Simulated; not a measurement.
# VF6Cs2Tl, r2SCAN: a self-consistent calculation at fixed positions

Program: an electronic-structure code (development build), plane waves with its own PAW datasets. The cell is a slab in vacuum. It was generated, and needn't be a real material.

## Input

Lengths are in Å, energies in eV and positions fractional. Keys for the starting density, mixing and convergence are left out.

```yaml
crystal:
  lattice:
    - [6.482268, 0.0, 0.0]
    - [-3.208855, 5.605668, 0.0]
    - [0.0, 0.0, 17.334689]
  atoms:
    - { symbol: V, position: [0.11441, 0.903028, 0.106443] }
    - { symbol: F, position: [0.288345, 0.164329, 0.055261] }
    - { symbol: F, position: [0.992329, 0.999873, 0.196754] }
    - { symbol: F, position: [0.930364, 0.547719, 0.181996] }
    - { symbol: F, position: [0.279581, 0.720114, 0.046518] }
    - { symbol: F, position: [0.415278, 0.028405, 0.181899] }
    - { symbol: F, position: [0.835116, 0.706501, 0.040672] }
    - { symbol: Cs, position: [0.464484, 0.559331, 0.204381] }
    - { symbol: Cs, position: [0.719385, 0.163512, 0.03267] }
    - { symbol: Tl, position: [0.820152, 0.229352, 0.2712] }
kpoints:
  mp_grid: { grid: [3, 3, 1], shift: [0.0, 0.5, 0.0] }
magnetization:
  spin_polarized: false
scf:
  occupations: { method: fermi_dirac }
  lower_state_search: "off"
hamiltonian:
  pseudopotentials: { kind: paw }
  xc: r2scan
basis:
  ecutwfc: 500
```

## Result

- Free energy: -30614.0513 eV per cell, -3061.4051 eV per atom (its zero depends on the PAW datasets)
- Energy extrapolated to zero smearing: -30613.8756 eV per cell
- Valence electrons: 86
- k-points at the start of the run: 5
- Spin: not polarised

Electrons near each atom are the smooth valence density's integral over a sphere (radii in Å: V 1.40, F 0.96, Cs 1.40, Tl 1.40). The spheres may overlap, only waves up to 11 Å⁻¹ are summed, and the values aren't ionic charges.

| Atom | Electrons |
|---|---|
| V 1 | 12.61 |
| F 2 | 6.77 |
| F 3 | 6.71 |
| F 4 | 6.68 |
| F 5 | 6.67 |
| F 6 | 6.69 |
| F 7 | 6.69 |
| Cs 8 | 6.67 |
| Cs 9 | 6.68 |
| Tl 10 | 11.12 |

Long-wave Fourier components of the smooth valence density, as its integral over the cell times exp(-iG·r), in electrons:

| h k l | d, Å | Re | Im |
|---|---|---|---|
| 0 0 1 | 17.335 | 47.5 | -55.9 |
| 0 0 2 | 8.667 | -5.30 | -42.2 |
| 0 0 3 | 5.778 | -6.02 | -7.88 |
| 1 0 0 | 5.626 | 12.9 | -0.52 |
| 0 1 0 | 5.606 | 14.9 | 1.05 |
| 1 -1 0 | 5.598 | -7.23 | -14.9 |
| 1 0 1 | 5.351 | 7.74 | -18.2 |
| 1 0 -1 | 5.351 | 3.87 | 1.65 |
| 0 1 1 | 5.334 | 7.65 | 0.48 |
| 0 1 -1 | 5.334 | 13.5 | 18.2 |
| 1 -1 1 | 5.327 | -7.17 | -10.8 |
| 1 -1 -1 | 5.327 | 7.08 | -21.3 |
| 1 0 2 | 4.719 | -15.7 | -16.4 |
| 1 0 -2 | 4.719 | 9.20 | -1.98 |

This state isn't known to be the ground state.
